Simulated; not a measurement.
# Hf2B4NaBeH3, LDA: a self-consistent calculation at fixed positions

Program: an electronic-structure code (development build), plane waves with its own PAW datasets. The cell is a stack of two films. It was generated, and needn't be a real material.

## Input

Lengths are in Å, energies in eV and positions fractional. Keys for the starting density, mixing and convergence are left out.

```yaml
crystal:
  lattice:
    - [3.225062, -0.004395, 0.020579]
    - [-0.794488, 2.977251, -0.006137]
    - [0.068214, -0.003879, 10.616713]
  atoms:
    - { symbol: Hf, position: [0.316573, 0.517344, 0.073574] }
    - { symbol: Hf, position: [0.336634, 0.520538, 0.369148] }
    - { symbol: B, position: [0.700321, 0.170385, 0.226135] }
    - { symbol: B, position: [0.632779, 0.200945, 0.520137] }
    - { symbol: B, position: [0.998996, 0.875638, 0.221288] }
    - { symbol: B, position: [0.999299, 0.790677, 0.52231] }
    - { symbol: Na, position: [0.961792, 0.831734, 0.693479] }
    - { symbol: Be, position: [0.485179, 0.493332, 0.868335] }
    - { symbol: H, position: [0.988161, 0.395211, 0.861901] }
    - { symbol: H, position: [0.485317, 0.914435, 0.875228] }
    - { symbol: H, position: [0.508679, 0.379488, 0.693833] }
kpoints:
  mp_grid: { grid: [6, 6, 2], shift: [0.5, 0.5, 0.0] }
magnetization:
  spin_polarized: false
scf:
  occupations: { method: fermi_dirac, width: 0.013 }
  lower_state_search: "off"
hamiltonian:
  pseudopotentials: { kind: paw }
  xc: lda
basis:
  ecutwfc: 420
```

## Result

- Free energy: -33149.7620 eV per cell, -3013.6147 eV per atom (its zero depends on the PAW datasets)
- Energy extrapolated to zero smearing: -33149.7610 eV per cell
- Valence electrons: 78
- k-points at the start of the run: 36
- Spin: not polarised

Electrons near each atom are the smooth valence density's integral over a sphere (radii in Å: Hf 1.40, B 1.15, Na 1.40, Be 1.31, H 0.66). The spheres may overlap, only waves up to 11 Å⁻¹ are summed, and the values aren't ionic charges.

| Atom | Electrons |
|---|---|
| Hf 1 | 24.28 |
| Hf 2 | 24.53 |
| B 3 | 3.33 |
| B 4 | 2.85 |
| B 5 | 3.37 |
| B 6 | 2.96 |
| Na 7 | 9.02 |
| Be 8 | 2.54 |
| H 9 | 0.65 |
| H 10 | 0.71 |
| H 11 | 0.62 |

Long-wave Fourier components of the smooth valence density, as its integral over the cell times exp(-iG·r), in electrons:

| h k l | d, Å | Re | Im |
|---|---|---|---|
| 0 0 1 | 10.616 | -0.13 | -22.5 |
| 0 0 2 | 5.308 | 4.98 | -0.92 |
| 0 0 3 | 3.539 | 18.6 | -28.8 |
| 1 0 0 | 3.115 | -9.76 | -27.5 |
| 1 0 1 | 2.999 | -21.2 | 8.29 |
| 1 0 -1 | 2.979 | 15.3 | -19.3 |
| 0 1 0 | 2.976 | -29.8 | 9.18 |
| 0 1 -1 | 2.866 | -2.63 | -22.1 |
| 0 1 1 | 2.865 | -7.98 | 18.7 |
| 1 0 2 | 2.701 | -4.35 | -17.0 |
| 1 0 -2 | 2.672 | -11.6 | -1.58 |
| 0 0 4 | 2.654 | -17.1 | -10.7 |
| 0 1 -2 | 2.597 | -13.5 | 3.14 |
| 0 1 2 | 2.595 | -8.15 | -8.29 |

This state isn't known to be the ground state.
